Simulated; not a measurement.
# Ge2O8Cd2Li4, r2SCAN: a self-consistent calculation at fixed positions

Program: an electronic-structure code (development build), plane waves with its own PAW datasets. The cell is strained, with displaced atoms. It was generated, and needn't be a real material.

## Input

Lengths are in Å, energies in eV and positions fractional. Keys for the starting density, mixing and convergence are left out.

```yaml
crystal:
  lattice:
    - [6.626355, -0.013551, -0.0158]
    - [-0.011164, 5.464502, 0.004072]
    - [-0.012207, 0.003819, 5.113455]
  atoms:
    - { symbol: Ge, position: [0.485639, 0.193819, 0.002715] }
    - { symbol: Ge, position: [0.981854, 0.811564, 0.488657] }
    - { symbol: O, position: [0.503854, 0.180877, 0.366499] }
    - { symbol: O, position: [0.988708, 0.798648, 0.872158] }
    - { symbol: O, position: [0.309836, 0.349772, 0.888299] }
    - { symbol: O, position: [0.239097, 0.669406, 0.395804] }
    - { symbol: O, position: [0.72338, 0.332799, 0.857605] }
    - { symbol: O, position: [0.761697, 0.6389, 0.385524] }
    - { symbol: Cd, position: [0.014581, 0.170459, 0.010732] }
    - { symbol: Cd, position: [0.498688, 0.804429, 0.518246] }
    - { symbol: Li, position: [0.267663, 0.331488, 0.504299] }
    - { symbol: Li, position: [0.220736, 0.666401, 0.012331] }
    - { symbol: Li, position: [0.746185, 0.330034, 0.50273] }
    - { symbol: Li, position: [0.749108, 0.653049, 0.985117] }
    - { symbol: O, position: [0.015503, 0.165952, 0.482063] }
    - { symbol: O, position: [0.514997, 0.857912, 0.931836] }
kpoints:
  mp_grid: { grid: [3, 4, 4], shift: [0.5, 0.5, 0.5] }
magnetization:
  spin_polarized: false
scf:
  occupations: { method: cold, width: 0.0415 }
  lower_state_search: "off"
hamiltonian:
  pseudopotentials: { kind: paw }
  xc: r2scan
basis:
  ecutwfc: 500
```

## Result

- Free energy: -30518.0972 eV per cell, -1907.3811 eV per atom (its zero depends on the PAW datasets)
- Energy extrapolated to zero smearing: -30518.0972 eV per cell
- Valence electrons: 128
- k-points at the start of the run: 24
- Spin: not polarised

Electrons near each atom are the smooth valence density's integral over a sphere (radii in Å: Ge 1.40, O 0.95, Cd 1.40, Li 1.40). The spheres may overlap, only waves up to 11 Å⁻¹ are summed, and the values aren't ionic charges.

| Atom | Electrons |
|---|---|
| Ge 1 | 14.92 |
| Ge 2 | 13.61 |
| O 3 | 5.73 |
| O 4 | 5.71 |
| O 5 | 5.96 |
| O 6 | 5.74 |
| O 7 | 5.71 |
| O 8 | 5.75 |
| Cd 9 | 18.68 |
| Cd 10 | 19.07 |
| Li 11 | 3.89 |
| Li 12 | 3.73 |
| Li 13 | 4.32 |
| Li 14 | 3.97 |
| O 15 | 5.62 |
| O 16 | 5.70 |

Long-wave Fourier components of the smooth valence density, as the integral over the cell of the density times exp(-iG·r), in electrons:

| h k l | d, Å | Re | Im |
|---|---|---|---|
| 1 0 0 | 6.626 | -2.38 | -0.53 |
| 0 1 0 | 5.465 | 15.8 | 0.37 |
| 0 0 1 | 5.113 | -1.07 | 2.41 |
| 1 -1 0 | 4.224 | 5.41 | 2.67 |
| 1 1 0 | 4.207 | -0.69 | -4.90 |
| 1 0 -1 | 4.058 | 6.44 | -1.64 |
| 1 0 1 | 4.039 | 3.46 | -3.47 |
| 0 1 1 | 3.736 | 2.52 | -37.7 |
| 0 1 -1 | 3.731 | 1.88 | -37.6 |
| 2 0 0 | 3.313 | 41.3 | 1.63 |
| 1 -1 -1 | 3.263 | 6.53 | -4.01 |
| 1 1 -1 | 3.252 | -0.30 | 1.92 |
| 1 -1 1 | 3.250 | 2.69 | -2.21 |
| 1 1 1 | 3.246 | 1.58 | 4.58 |

This state isn't known to be the ground state.
